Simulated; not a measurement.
# GeTe, r2SCAN: a self-consistent calculation at fixed positions

Program: an electronic-structure code (development build), plane waves with its own PAW datasets. The cell is a known structure type with other elements put in, then strained and with its atoms displaced. It was generated, and needn't be a real material.

## Input

Lengths are in Å, energies in eV and positions fractional. Keys for the starting density, mixing and convergence are left out.

```yaml
crystal:
  lattice:
    - [-0.017121, 2.927828, 2.926911]
    - [2.888363, 0.007974, 2.901815]
    - [2.891993, 2.906363, 0.004344]
  atoms:
    - { symbol: Ge, position: [0.981953, 0.947355, 0.00192] }
    - { symbol: Te, position: [0.434401, 0.607293, 0.533869] }
kpoints:
  mp_grid: { grid: [5, 5, 5], shift: [0.5, 0.0, 0.5] }
magnetization:
  spin_polarized: false
scf:
  occupations: { method: fermi_dirac }
  lower_state_search: "off"
hamiltonian:
  pseudopotentials: { kind: paw }
  xc: r2scan
basis:
  ecutwfc: 500
```

## Result

- Free energy: -11297.0353 eV per cell, -5648.5177 eV per atom (its zero depends on the PAW datasets)
- Energy extrapolated to zero smearing: -11297.0346 eV per cell
- Valence electrons: 30
- k-points at the start of the run: 63
- Spin: not polarised

Electrons near each atom are the smooth valence density's integral over a sphere (radii in Å: Ge 1.40, Te 1.40). The spheres may overlap, only waves up to 11 Å⁻¹ are summed, and the values aren't ionic charges.

| Atom | Electrons |
|---|---|
| Ge 1 | 12.96 |
| Te 2 | 14.24 |

Long-wave Fourier components of the smooth valence density, as the integral over the cell of the density times exp(-iG·r), in electrons:

| h k l | d, Å | Re | Im |
|---|---|---|---|
| 1 0 0 | 3.382 | 0.75 | -2.97 |
| 1 1 1 | 3.356 | 0.18 | 8.91 |
| 0 0 1 | 3.349 | 0.21 | 2.04 |
| 0 1 0 | 3.344 | 1.67 | 9.62 |
| 1 0 1 | 2.913 | 18.4 | 2.78 |
| 1 1 0 | 2.912 | 17.4 | 1.68 |
| 0 1 1 | 2.899 | 14.8 | -4.19 |
| 2 1 1 | 2.070 | 12.7 | 3.50 |
| 1 0 -1 | 2.062 | 12.4 | 4.58 |
| 1 -1 0 | 2.059 | 10.2 | 3.90 |
| 1 1 2 | 2.050 | 11.5 | -0.90 |
| 0 1 -1 | 2.049 | 12.5 | -0.25 |
| 1 2 1 | 2.047 | 7.85 | -0.52 |
| 2 1 0 | 1.764 | 0.68 | 2.61 |

This state isn't known to be the ground state.
